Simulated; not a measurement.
# Rh2Sb, r2SCAN: a self-consistent calculation at fixed positions

Program: an electronic-structure code (development build), plane waves with its own PAW datasets. The cell is a known structure type with other elements put in, at an estimated volume. It was generated, and needn't be a real material.

## Input

Lengths are in Å, energies in eV and positions fractional. Keys for the starting density, mixing and convergence are left out.

```yaml
crystal:
  lattice:
    - [0.0, 2.941952, 2.941952]
    - [2.941952, 0.0, 2.941952]
    - [2.941952, 2.941952, 0.0]
  atoms:
    - { symbol: Rh, position: [0.25, 0.25, 0.25] }
    - { symbol: Rh, position: [0.75, 0.75, 0.75] }
    - { symbol: Sb, position: [0.0, 0.0, 0.0] }
kpoints:
  mp_grid: { grid: [5, 5, 5], shift: [0.0, 0.0, 0.0] }
magnetization:
  spin_polarized: false
scf:
  occupations: { method: tetrahedron }
  lower_state_search: "off"
hamiltonian:
  pseudopotentials: { kind: paw }
  xc: r2scan
basis:
  ecutwfc: 500
```

## Result

- Free energy: -19330.6818 eV per cell, -6443.5606 eV per atom (its zero depends on the PAW datasets)
- Valence electrons: 49
- k-points at the start of the run: 10
- Spin: not polarised

Electrons near each atom are the smooth valence density's integral over a sphere (radii in Å: Rh 1.40, Sb 1.40). The spheres may overlap, only waves up to 11 Å⁻¹ are summed, and the values aren't ionic charges.

| Atom | Electrons |
|---|---|
| Rh 1 | 16.53 |
| Rh 2 | 16.53 |
| Sb 3 | 13.70 |

Long-wave Fourier components of the smooth valence density, as the integral over the cell of the density times exp(-iG·r), in electrons:

| h k l | d, Å | Re | Im |
|---|---|---|---|
| 0 0 1 | 3.397 | 9.71 | 0.00 |
| 0 1 0 | 3.397 | 9.71 | 0.00 |
| 1 0 0 | 3.397 | 9.71 | 0.00 |
| 1 1 1 | 3.397 | 9.71 | 0.00 |
| 0 1 1 | 2.942 | -12.4 | 0.00 |
| 1 0 1 | 2.942 | -12.4 | 0.00 |
| 1 1 0 | 2.942 | -12.4 | 0.00 |
| 1 2 1 | 2.080 | 20.3 | 0.00 |
| 2 1 1 | 2.080 | 20.3 | 0.00 |
| 0 1 -1 | 2.080 | 20.3 | 0.00 |
| 1 0 -1 | 2.080 | 20.3 | 0.00 |
| 1 1 2 | 2.080 | 20.3 | 0.00 |
| 1 -1 0 | 2.080 | 20.3 | 0.00 |
| 0 1 2 | 1.774 | 4.95 | 0.00 |

This state isn't known to be the ground state.
